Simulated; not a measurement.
# Sb4In4, PBE: a self-consistent calculation at fixed positions

Program: an electronic-structure code (development build), plane waves with its own PAW datasets. The cell is strained, with displaced atoms. It was generated, and needn't be a real material.

## Input

Lengths are in Å, energies in eV and positions fractional. Keys for the starting density, mixing and convergence are left out.

```yaml
crystal:
  lattice:
    - [-3.072278, 0.04869, 3.104035]
    - [3.355138, -6.423828, 3.289516]
    - [3.18029, 6.346359, 3.309427]
  atoms:
    - { symbol: Sb, position: [0.005229, 0.138147, 0.38027] }
    - { symbol: Sb, position: [0.022834, 0.631919, 0.878715] }
    - { symbol: Sb, position: [0.500239, 0.132215, 0.879841] }
    - { symbol: Sb, position: [0.504632, 0.622363, 0.378287] }
    - { symbol: In, position: [0.000283, 0.000509, 0.002016] }
    - { symbol: In, position: [0.008777, 0.496185, 0.507155] }
    - { symbol: In, position: [0.495749, 0.989693, 0.496172] }
    - { symbol: In, position: [0.476172, 0.497091, 0.997961] }
kpoints:
  mp_grid: { grid: [4, 3, 3], shift: [0.5, 0.5, 0.0] }
magnetization:
  spin_polarized: false
scf:
  occupations: { method: fermi_dirac }
  lower_state_search: "off"
hamiltonian:
  pseudopotentials: { kind: paw }
  xc: pbe
basis:
  ecutwfc: 420
```

## Result

- Free energy: -48329.5953 eV per cell, -6041.1994 eV per atom (its zero depends on the PAW datasets)
- Energy extrapolated to zero smearing: -48329.5944 eV per cell
- Valence electrons: 112
- k-points at the start of the run: 18
- Spin: not polarised

Electrons near each atom are the smooth valence density's integral over a sphere (radii in Å: Sb 1.40, In 1.40). The spheres may overlap, only waves up to 11 Å⁻¹ are summed, and the values aren't ionic charges.

| Atom | Electrons |
|---|---|
| Sb 1 | 13.25 |
| Sb 2 | 13.27 |
| Sb 3 | 13.25 |
| Sb 4 | 13.25 |
| In 5 | 11.57 |
| In 6 | 11.61 |
| In 7 | 11.53 |
| In 8 | 11.59 |

Long-wave Fourier components of the smooth valence density, as its integral over the cell times exp(-iG·r), in electrons:

| h k l | d, Å | Re | Im |
|---|---|---|---|
| 0 1 0 | 7.571 | -1.01 | -0.72 |
| 0 0 1 | 7.449 | 0.01 | 0.24 |
| 0 1 -1 | 6.383 | 1.18 | 0.35 |
| 0 1 1 | 4.643 | 0.10 | -0.37 |
| 1 0 0 | 4.366 | -0.02 | -3.90 |
| 0 2 -1 | 3.894 | -0.31 | -1.23 |
| 0 1 -2 | 3.844 | -0.42 | -0.15 |
| 1 0 1 | 3.802 | 0.94 | -1.19 |
| 1 -1 0 | 3.790 | -0.47 | 2.70 |
| 0 2 0 | 3.786 | 32.6 | -40.2 |
| 1 1 0 | 3.775 | 0.78 | 1.59 |
| 1 0 -1 | 3.733 | -1.13 | -2.10 |
| 0 0 2 | 3.725 | 37.8 | 41.3 |
| 1 -1 1 | 3.642 | 33.3 | -41.1 |

This state isn't known to be the ground state.
